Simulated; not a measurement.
# VO, r2SCAN +U: a self-consistent calculation at fixed positions

Program: an electronic-structure code (development build), plane waves with its own PAW datasets. The cell is a known structure type with other elements put in, at an estimated volume. It was generated, and needn't be a real material.

## Input

Lengths are in Å, energies in eV and positions fractional. Keys for the starting density, mixing and convergence are left out.

```yaml
crystal:
  lattice:
    - [0.0, 2.16382251, 2.16382251]
    - [2.16382251, 0.0, 2.16382251]
    - [2.16382251, 2.16382251, 0.0]
  atoms:
    - { symbol: V, position: [0.0, 0.0, 0.0], spin: 3.0 }
    - { symbol: O, position: [0.5, 0.5, 0.5] }
kpoints:
  mp_grid: { grid: [7, 7, 7], shift: [0.0, 0.0, 0.0] }
magnetization:
  spin_polarized: true
scf:
  occupations: { method: fermi_dirac }
hamiltonian:
  pseudopotentials: { kind: paw }
  xc: r2scan
  hubbard:
    projectors: all-electron-ortho-atomic
    sites: [{ species: V, l: d, u_eff: 2.42 }]
basis:
  ecutwfc: 500
```

## Result

- Free energy: -3486.3163 eV per cell, -1743.1581 eV per atom (its zero depends on the PAW datasets)
- Energy extrapolated to zero smearing: -3486.3163 eV per cell
- Valence electrons: 19
- k-points at the start of the run: 20
- Spin: collinear
- Total spin moment of the cell: about 3.0 μB

Electrons near each atom are the smooth valence density's integral over a sphere (radii in Å: V 1.40, O 0.95). The spheres may overlap, only waves up to 11 Å⁻¹ are summed, and the values aren't ionic charges. The spin moments are the program's own, from other spheres that don't overlap.

| Atom | Electrons | Spin moment, μB |
|---|---|---|
| V 1 | 12.34 | 2.31 |
| O 2 | 5.82 | 0.09 |

Eigenvalues of the Hubbard occupation matrices (spin up; spin down):

- V 1 3d: 0.13 0.13 1.00 1.00 1.00; 0.04 0.04 0.04 0.12 0.12

Long-wave Fourier components of the smooth valence density, as its integral over the cell times exp(-iG·r), in electrons:

| h k l | d, Å | Re | Im |
|---|---|---|---|
| 0 0 1 | 2.499 | 3.38 | 0.00 |
| 0 1 0 | 2.499 | 3.38 | 0.00 |
| 1 0 0 | 2.499 | 3.38 | 0.00 |
| 1 1 1 | 2.499 | 3.38 | 0.00 |
| 0 1 1 | 2.164 | 9.77 | 0.00 |
| 1 0 1 | 2.164 | 9.77 | 0.00 |
| 1 1 0 | 2.164 | 9.77 | 0.00 |
| 0 1 -1 | 1.530 | 5.86 | 0.00 |
| 1 0 -1 | 1.530 | 5.86 | 0.00 |
| 1 1 2 | 1.530 | 5.86 | 0.00 |
| 1 2 1 | 1.530 | 5.86 | 0.00 |
| 1 -1 0 | 1.530 | 5.86 | 0.00 |
| 2 1 1 | 1.530 | 5.86 | 0.00 |
| 0 1 2 | 1.305 | 1.56 | 0.00 |

This state isn't known to be the ground state.
